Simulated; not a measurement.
# CeF6Cs2K, a composed functional: a self-consistent calculation at fixed positions

Program: an electronic-structure code (development build), plane waves with its own PAW datasets. The cell is a known structure type with other elements put in, then strained and with its atoms displaced. It was generated, and needn't be a real material.

## Input

Lengths are in Å, energies in eV and positions fractional. Keys for the starting density, mixing and convergence are left out.

```yaml
crystal:
  lattice:
    - [0.04455, 6.603156, -0.005295]
    - [6.581639, 0.04455, -0.034975]
    - [3.337862, 3.327603, -4.680362]
  atoms:
    - { symbol: Ce, position: [0.996217, 0.999298, 0.007697] }
    - { symbol: F, position: [0.219036, 0.224523, 0.554718] }
    - { symbol: F, position: [0.778154, 0.773374, 0.43532] }
    - { symbol: F, position: [0.236112, 0.198826, 0.010233] }
    - { symbol: F, position: [0.193445, 0.76367, 0.989837] }
    - { symbol: F, position: [0.776127, 0.804419, 0.992748] }
    - { symbol: F, position: [0.800326, 0.227805, 0.014436] }
    - { symbol: Cs, position: [0.235205, 0.736594, 0.516375] }
    - { symbol: Cs, position: [0.750322, 0.249878, 0.493804] }
    - { symbol: K, position: [0.510968, 0.506704, 0.990845] }
kpoints:
  mp_grid: { grid: [4, 4, 4], shift: [0.0, 0.0, 0.0] }
magnetization:
  spin_polarized: false
scf:
  occupations: { method: fermi_dirac }
  lower_state_search: "off"
hamiltonian:
  pseudopotentials: { kind: paw }
  xc:
    exchange: { pbe: { weight: 1.0, kappa: 1.28, mu: 0.2758 } }
    correlation: { pbe: { weight: 1.0, beta: 0.0845 } }
basis:
  ecutwfc: 420
```

## Result

- Free energy: -24544.0849 eV per cell, -2454.4085 eV per atom (its zero depends on the PAW datasets)
- Energy extrapolated to zero smearing: -24543.9833 eV per cell
- Valence electrons: 81
- k-points at the start of the run: 36
- Spin: not polarised

Electrons near each atom are the smooth valence density's integral over a sphere (radii in Å: Ce 1.40, F 0.96, Cs 1.40, K 1.40). The spheres may overlap, only waves up to 11 Å⁻¹ are summed, and the values aren't ionic charges.

| Atom | Electrons |
|---|---|
| Ce 1 | 10.40 |
| F 2 | 6.77 |
| F 3 | 6.81 |
| F 4 | 6.78 |
| F 5 | 6.80 |
| F 6 | 6.80 |
| F 7 | 6.82 |
| Cs 8 | 6.72 |
| Cs 9 | 6.72 |
| K 10 | 7.88 |

Long-wave Fourier components of the smooth valence density, as its integral over the cell times exp(-iG·r), in electrons:

| h k l | d, Å | Re | Im |
|---|---|---|---|
| 0 1 1 | 5.403 | 8.04 | -0.41 |
| 1 0 1 | 5.391 | 10.4 | -0.04 |
| 1 0 0 | 5.384 | 10.5 | 0.70 |
| 0 1 0 | 5.349 | 8.70 | 0.29 |
| 1 1 1 | 4.693 | 17.1 | 0.57 |
| 0 0 1 | 4.660 | 17.4 | -0.30 |
| 1 -1 0 | 4.630 | 17.6 | -0.31 |
| 1 1 2 | 3.321 | 7.48 | -0.07 |
| 2 0 1 | 3.301 | 9.86 | 1.30 |
| 1 -1 -1 | 3.295 | 8.05 | 0.17 |
| 1 1 0 | 3.292 | 7.92 | 1.02 |
| 0 2 1 | 3.291 | 8.64 | 0.34 |
| 1 -1 1 | 3.274 | 8.20 | -0.78 |
| 2 1 2 | 2.832 | 4.05 | 1.11 |

This state isn't known to be the ground state.
